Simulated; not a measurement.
# Ge2PrH2Yb2Li2Si4, LDA: a self-consistent calculation at fixed positions

Program: an electronic-structure code (development build), plane waves with its own PAW datasets. The cell is a stack of two films. It was generated, and needn't be a real material.

## Input

Lengths are in Å, energies in eV and positions fractional. Keys for the starting density, mixing and convergence are left out.

```yaml
crystal:
  lattice:
    - [5.716295, 0.008218, -0.007323]
    - [1.191918, 3.427995, -0.009506]
    - [-0.012359, -0.022171, 9.654363]
  atoms:
    - { symbol: Ge, position: [0.881653, 0.115282, 0.105305] }
    - { symbol: Ge, position: [0.436037, 0.329388, 0.179569] }
    - { symbol: Pr, position: [0.760372, 0.658103, 0.335531] }
    - { symbol: H, position: [0.07249, 0.485062, 0.046646] }
    - { symbol: H, position: [0.224447, 0.924655, 0.243693] }
    - { symbol: Yb, position: [0.905504, 0.80898, 0.599929] }
    - { symbol: Yb, position: [0.998683, 0.253641, 0.871436] }
    - { symbol: Li, position: [0.374378, 0.070387, 0.430592] }
    - { symbol: Li, position: [0.462595, 0.50532, 0.726411] }
    - { symbol: Si, position: [0.663226, 0.368573, 0.499247] }
    - { symbol: Si, position: [0.72927, 0.877469, 0.815794] }
    - { symbol: Si, position: [0.185997, 0.167231, 0.664128] }
    - { symbol: Si, position: [0.271706, 0.588305, 0.954802] }
kpoints:
  mp_grid: { grid: [4, 5, 2], shift: [0.5, 0.0, 0.5] }
magnetization:
  spin_polarized: false
scf:
  occupations: { method: fermi_dirac, width: 0.0111 }
  lower_state_search: "off"
hamiltonian:
  pseudopotentials: { kind: paw }
  xc: lda
basis:
  ecutwfc: 420
```

## Result

- Free energy: -45163.5872 eV per cell, -3474.1221 eV per atom (its zero depends on the PAW datasets)
- Energy extrapolated to zero smearing: -45163.5846 eV per cell
- Valence electrons: 113
- k-points at the start of the run: 20
- Spin: not polarised

Electrons near each atom are the smooth valence density's integral over a sphere (radii in Å: Ge 1.40, Pr 1.40, H 0.66, Yb 1.40, Li 1.40, Si 1.40). The spheres may overlap, only waves up to 11 Å⁻¹ are summed, and the values aren't ionic charges.

| Atom | Electrons |
|---|---|
| Ge 1 | 13.09 |
| Ge 2 | 13.02 |
| Pr 3 | 11.12 |
| H 4 | 0.71 |
| H 5 | 0.51 |
| Yb 6 | 23.04 |
| Yb 7 | 23.18 |
| Li 8 | 3.25 |
| Li 9 | 3.41 |
| Si 10 | 4.50 |
| Si 11 | 3.72 |
| Si 12 | 3.79 |
| Si 13 | 3.64 |

Long-wave Fourier components of the smooth valence density, as its integral over the cell times exp(-iG·r), in electrons:

| h k l | d, Å | Re | Im |
|---|---|---|---|
| 0 0 1 | 9.654 | 4.94 | 7.30 |
| 1 0 0 | 5.396 | 32.4 | 21.5 |
| 0 0 2 | 4.827 | -2.69 | -10.1 |
| 1 0 -1 | 4.712 | 4.25 | -37.6 |
| 1 0 1 | 4.709 | 6.31 | 16.6 |
| 1 0 -2 | 3.599 | 5.89 | 1.46 |
| 1 0 2 | 3.596 | 17.9 | 6.30 |
| 1 1 0 | 3.453 | 1.70 | 6.65 |
| 0 1 0 | 3.426 | 4.34 | -12.9 |
| 1 1 -1 | 3.257 | 6.50 | -12.6 |
| 1 1 1 | 3.246 | 22.1 | -20.4 |
| 0 1 -1 | 3.234 | 3.15 | -37.2 |
| 0 1 1 | 3.224 | -6.51 | -29.2 |
| 0 0 3 | 3.218 | -15.0 | 17.4 |

This state isn't known to be the ground state.
